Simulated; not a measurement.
# Ho2In6, r2SCAN: a self-consistent calculation at fixed positions

Program: an electronic-structure code (development build), plane waves with its own PAW datasets. The cell is a known structure type with other elements put in, at an estimated volume. It was generated, and needn't be a real material.

## Input

Lengths are in Å, energies in eV and positions fractional. Keys for the starting density, mixing and convergence are left out.

```yaml
crystal:
  lattice:
    - [4.018239, 0.0, 0.0]
    - [2.009119, -11.861032, 0.0]
    - [0.0, 0.0, -4.020207]
  atoms:
    - { symbol: Ho, position: [0.17008, 0.65984, 0.75] }
    - { symbol: Ho, position: [0.82992, 0.34016, 0.25] }
    - { symbol: In, position: [0.29455, 0.4109, 0.75] }
    - { symbol: In, position: [0.70545, 0.5891, 0.25] }
    - { symbol: In, position: [0.42818, 0.14364, 0.25] }
    - { symbol: In, position: [0.57182, 0.85636, 0.75] }
    - { symbol: In, position: [0.07172, 0.85656, 0.25] }
    - { symbol: In, position: [0.92828, 0.14344, 0.75] }
kpoints:
  mp_grid: { grid: [5, 2, 5], shift: [0.0, 0.0, 0.0] }
magnetization:
  spin_polarized: false
scf:
  occupations: { method: fermi_dirac }
hamiltonian:
  pseudopotentials: { kind: paw }
  xc: r2scan
basis:
  ecutwfc: 500
```

## Result

- Free energy: -56326.5516 eV per cell, -7040.8190 eV per atom (its zero depends on the PAW datasets)
- Energy extrapolated to zero smearing: -56326.1482 eV per cell
- Valence electrons: 120
- k-points at the start of the run: 26 (the crystal's symmetry wasn't imposed)
- Spin: not polarised

Electrons near each atom are the smooth valence density's integral over a sphere (radii in Å: Ho 1.40, In 1.40). The spheres may overlap, only waves up to 11 Å⁻¹ are summed, and the values aren't ionic charges.

| Atom | Electrons |
|---|---|
| Ho 1 | 19.11 |
| Ho 2 | 19.11 |
| In 3 | 11.61 |
| In 4 | 11.61 |
| In 5 | 11.58 |
| In 6 | 11.58 |
| In 7 | 11.59 |
| In 8 | 11.59 |

Long-wave Fourier components of the smooth valence density, as its integral over the cell times exp(-iG·r), in electrons:

| h k l | d, Å | Re | Im |
|---|---|---|---|
| 0 1 0 | 11.861 | -12.0 | 0.00 |
| 0 2 0 | 5.931 | -16.2 | 0.00 |
| 1 0 0 | 3.962 | 10.2 | 0.00 |
| 1 1 0 | 3.962 | 10.2 | 0.00 |
| 0 3 0 | 3.954 | -0.12 | 0.00 |
| 0 1 1 | 3.807 | -16.7 | 0.00 |
| 0 1 -1 | 3.807 | 16.7 | 0.00 |
| 1 -1 0 | 3.582 | -17.2 | 0.00 |
| 1 2 0 | 3.582 | -17.2 | 0.00 |
| 0 2 1 | 3.328 | 11.4 | 0.00 |
| 0 2 -1 | 3.328 | -11.4 | 0.00 |
| 1 -2 0 | 3.066 | 1.03 | 0.00 |
| 1 3 0 | 3.066 | 1.03 | 0.00 |
| 0 4 0 | 2.965 | -53.1 | 0.00 |

This state isn't known to be the ground state.
